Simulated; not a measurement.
# N2Ba4H2Bi2O2Br2, PBE: a self-consistent calculation at fixed positions

Program: an electronic-structure code (development build), plane waves with its own PAW datasets. The cell is a stack of two films. It was generated, and needn't be a real material.

## Input

Lengths are in Å, energies in eV and positions fractional. Keys for the starting density, mixing and convergence are left out.

```yaml
crystal:
  lattice:
    - [3.8954, -0.060006, -0.060168]
    - [-1.100412, 7.550639, -0.093373]
    - [-0.170818, -0.162924, 10.808244]
  atoms:
    - { symbol: "N", position: [0.809673, 0.9675, 0.040238] }
    - { symbol: "N", position: [0.28901, 0.896433, 0.329203] }
    - { symbol: Ba, position: [0.887619, 0.123232, 0.246621] }
    - { symbol: Ba, position: [0.363267, 0.028389, 0.52809] }
    - { symbol: Ba, position: [0.212074, 0.728676, 0.116438] }
    - { symbol: Ba, position: [0.674814, 0.653849, 0.389324] }
    - { symbol: H, position: [0.530967, 0.417526, 0.182985] }
    - { symbol: H, position: [0.996247, 0.331423, 0.456603] }
    - { symbol: Bi, position: [0.067233, 0.153697, 0.878817] }
    - { symbol: Bi, position: [0.565233, 0.836227, 0.69848] }
    - { symbol: O, position: [0.570463, 0.98603, 0.885473] }
    - { symbol: O, position: [0.079395, 0.99633, 0.695969] }
    - { symbol: Br, position: [0.095953, 0.639216, 0.886426] }
    - { symbol: Br, position: [0.605668, 0.350439, 0.694813] }
kpoints:
  mp_grid: { grid: [5, 3, 2], shift: [0.0, 0.5, 0.5] }
magnetization:
  spin_polarized: false
scf:
  occupations: { method: fermi_dirac }
  lower_state_search: "off"
hamiltonian:
  pseudopotentials: { kind: paw }
  xc: pbe
basis:
  ecutwfc: 420
```

## Result

- Free energy: -56088.5362 eV per cell, -4006.3240 eV per atom (its zero depends on the PAW datasets)
- Energy extrapolated to zero smearing: -56088.4628 eV per cell
- Valence electrons: 108
- k-points at the start of the run: 15
- Spin: not polarised

Electrons near each atom are the smooth valence density's integral over a sphere (radii in Å: N 1.02, Ba 1.40, H 0.66, Bi 1.40, O 0.95, Br 1.40). The spheres may overlap, only waves up to 11 Å⁻¹ are summed, and the values aren't ionic charges.

| Atom | Electrons |
|---|---|
| N 1 | 4.58 |
| N 2 | 4.78 |
| Ba 3 | 7.47 |
| Ba 4 | 7.85 |
| Ba 5 | 7.56 |
| Ba 6 | 7.42 |
| H 7 | 0.59 |
| H 8 | 0.58 |
| Bi 9 | 12.69 |
| Bi 10 | 12.97 |
| O 11 | 5.56 |
| O 12 | 5.73 |
| Br 13 | 6.22 |
| Br 14 | 6.10 |

Long-wave Fourier components of the smooth valence density, as its integral over the cell times exp(-iG·r), in electrons:

| h k l | d, Å | Re | Im |
|---|---|---|---|
| 0 0 1 | 10.801 | 3.81 | 17.0 |
| 0 1 0 | 7.530 | 33.6 | 11.0 |
| 0 1 -1 | 6.266 | -2.13 | -13.3 |
| 0 1 1 | 6.091 | 5.84 | 6.72 |
| 0 0 2 | 5.400 | -12.7 | 7.14 |
| 0 1 -2 | 4.453 | -9.92 | -0.71 |
| 0 1 2 | 4.327 | 3.19 | -0.78 |
| 1 0 0 | 3.844 | -0.23 | -1.41 |
| 0 2 0 | 3.765 | 3.11 | -4.50 |
| 1 -1 0 | 3.670 | -0.05 | 9.71 |
| 1 0 -1 | 3.663 | 13.9 | 2.83 |
| 0 0 3 | 3.600 | 5.28 | 1.03 |
| 0 2 -1 | 3.589 | 4.77 | -11.8 |
| 1 0 1 | 3.582 | 13.6 | -5.79 |

This state isn't known to be the ground state.
